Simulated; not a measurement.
# F6PdZn, a composed functional: a self-consistent calculation at fixed positions

Program: an electronic-structure code (development build), plane waves with its own PAW datasets. The cell is strained, with displaced atoms. It was generated, and needn't be a real material.

## Input

Lengths are in Å, energies in eV and positions fractional. Keys for the starting density, mixing and convergence are left out.

```yaml
crystal:
  lattice:
    - [2.439267, 4.292643, -0.03821]
    - [-2.447942, 4.297651, -0.037967]
    - [0.002667, -2.903977, 4.529614]
  atoms:
    - { symbol: F, position: [0.269964, 0.71164, 0.834548] }
    - { symbol: F, position: [0.861133, 0.251371, 0.758064] }
    - { symbol: F, position: [0.61895, 0.979519, 0.813494] }
    - { symbol: F, position: [0.77099, 0.451349, 0.265548] }
    - { symbol: F, position: [0.112437, 0.767646, 0.220743] }
    - { symbol: F, position: [0.338643, 0.149838, 0.253979] }
    - { symbol: Pd, position: [0.014029, 0.001074, 0.010059] }
    - { symbol: Zn, position: [0.498633, 0.561783, 0.499092] }
kpoints:
  mp_grid: { grid: [5, 5, 4], shift: [0.5, 0.0, 0.0] }
magnetization:
  spin_polarized: false
scf:
  occupations: { method: fermi_dirac }
  lower_state_search: "off"
hamiltonian:
  pseudopotentials: { kind: paw }
  xc: { exchange: rpbe, correlation: lda }
basis:
  ecutwfc: 420
```

## Result

- Free energy: -15300.4509 eV per cell, -1912.5564 eV per atom (its zero depends on the PAW datasets)
- Energy extrapolated to zero smearing: -15300.4509 eV per cell
- Valence electrons: 72
- k-points at the start of the run: 51
- Spin: not polarised

Electrons near each atom are the smooth valence density's integral over a sphere (radii in Å: F 0.96, Pd 1.40, Zn 1.40). The spheres may overlap, only waves up to 11 Å⁻¹ are summed, and the values aren't ionic charges.

| Atom | Electrons |
|---|---|
| F 1 | 7.05 |
| F 2 | 6.77 |
| F 3 | 6.85 |
| F 4 | 6.74 |
| F 5 | 6.89 |
| F 6 | 6.85 |
| Pd 7 | 20.15 |
| Zn 8 | 11.37 |

Long-wave Fourier components of the smooth valence density, as its integral over the cell times exp(-iG·r), in electrons:

| h k l | d, Å | Re | Im |
|---|---|---|---|
| 0 0 1 | 4.504 | 10.7 | -2.24 |
| 1 1 -1 | 4.114 | 9.38 | 0.03 |
| 0 1 0 | 4.045 | 7.76 | 3.28 |
| 1 0 0 | 4.039 | 4.94 | -1.49 |
| 0 1 -1 | 3.612 | 23.7 | -4.15 |
| 1 0 -1 | 3.608 | 26.8 | 0.26 |
| 1 1 0 | 3.595 | 25.9 | -6.54 |
| 1 1 -2 | 2.678 | 14.9 | -0.10 |
| 0 1 1 | 2.634 | 18.7 | 4.92 |
| 1 0 1 | 2.631 | 11.7 | -5.89 |
| 1 2 -1 | 2.473 | 2.54 | -2.14 |
| 2 1 -1 | 2.468 | 5.01 | -2.08 |
| 1 -1 0 | 2.444 | 2.17 | -2.16 |
| 0 1 -2 | 2.290 | 2.42 | 5.26 |

This state isn't known to be the ground state.
